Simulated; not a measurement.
# LuNa2O4, r2SCAN +U: a self-consistent calculation at fixed positions

Program: an electronic-structure code (development build), plane waves with its own PAW datasets. The cell is a known structure type with other elements put in, at an estimated volume. It was generated, and needn't be a real material.

## Input

Lengths are in Å, energies in eV and positions fractional. Keys for the starting density, mixing and convergence are left out.

```yaml
crystal:
  lattice:
    - [3.754535, 0.0, 0.0]
    - [-1.877267, 3.251526, 0.0]
    - [0.0, -2.16768, 9.195554]
  atoms:
    - { symbol: Lu, position: [0.0, 0.0, 0.0] }
    - { symbol: Na, position: [0.21518, 0.43036, 0.64554] }
    - { symbol: Na, position: [0.78482, 0.56964, 0.35446] }
    - { symbol: O, position: [0.1281, 0.2562, 0.3843] }
    - { symbol: O, position: [0.8719, 0.7438, 0.6157] }
    - { symbol: O, position: [0.2926, 0.5852, 0.8778] }
    - { symbol: O, position: [0.7074, 0.4148, 0.1222] }
kpoints:
  mp_grid: { grid: [6, 6, 2], shift: [0.0, 0.0, 0.0] }
magnetization:
  spin_polarized: false
scf:
  occupations: { method: fermi_dirac }
  lower_state_search: "off"
hamiltonian:
  pseudopotentials: { kind: paw }
  xc: r2scan
  hubbard:
    projectors: all-electron-ortho-atomic
    sites: [{ species: Lu, l: f, u_eff: 4.01 }]
basis:
  ecutwfc: 500
```

## Result

- Free energy: -19993.4257 eV per cell, -2856.2037 eV per atom (its zero depends on the PAW datasets)
- Energy extrapolated to zero smearing: -19993.2172 eV per cell
- Valence electrons: 67
- k-points at the start of the run: 26
- Spin: not polarised

Electrons near each atom are the smooth valence density's integral over a sphere (radii in Å: Lu 1.40, Na 1.40, O 0.95). The spheres may overlap, only waves up to 11 Å⁻¹ are summed, and the values aren't ionic charges.

| Atom | Electrons |
|---|---|
| Lu 1 | 22.62 |
| Na 2 | 8.68 |
| Na 3 | 8.68 |
| O 4 | 5.35 |
| O 5 | 5.35 |
| O 6 | 5.55 |
| O 7 | 5.55 |

Eigenvalues of the Hubbard occupation matrices (for one spin):

- Lu 1 4f: 1.00 1.00 1.00 1.00 1.00 1.00 1.00

Long-wave Fourier components of the smooth valence density, as its integral over the cell times exp(-iG·r), in electrons:

| h k l | d, Å | Re | Im |
|---|---|---|---|
| 0 0 1 | 9.196 | 12.8 | 0.00 |
| 0 0 2 | 4.598 | 18.3 | 0.00 |
| 1 0 0 | 3.229 | 24.7 | 0.00 |
| 0 1 -1 | 3.229 | 24.7 | 0.00 |
| 1 -1 0 | 3.229 | 24.7 | 0.00 |
| 0 1 0 | 3.165 | -3.21 | 0.00 |
| 1 0 -1 | 3.165 | -3.21 | 0.00 |
| 1 -1 1 | 3.165 | -3.21 | 0.00 |
| 0 0 3 | 3.065 | 28.9 | 0.00 |
| 1 0 1 | 2.941 | 21.1 | 0.00 |
| 0 1 -2 | 2.941 | 21.1 | 0.00 |
| 1 -1 -1 | 2.941 | 21.1 | 0.00 |
| 0 1 1 | 2.801 | 14.3 | 0.00 |
| 1 0 -2 | 2.801 | 14.3 | 0.00 |

This state isn't known to be the ground state.
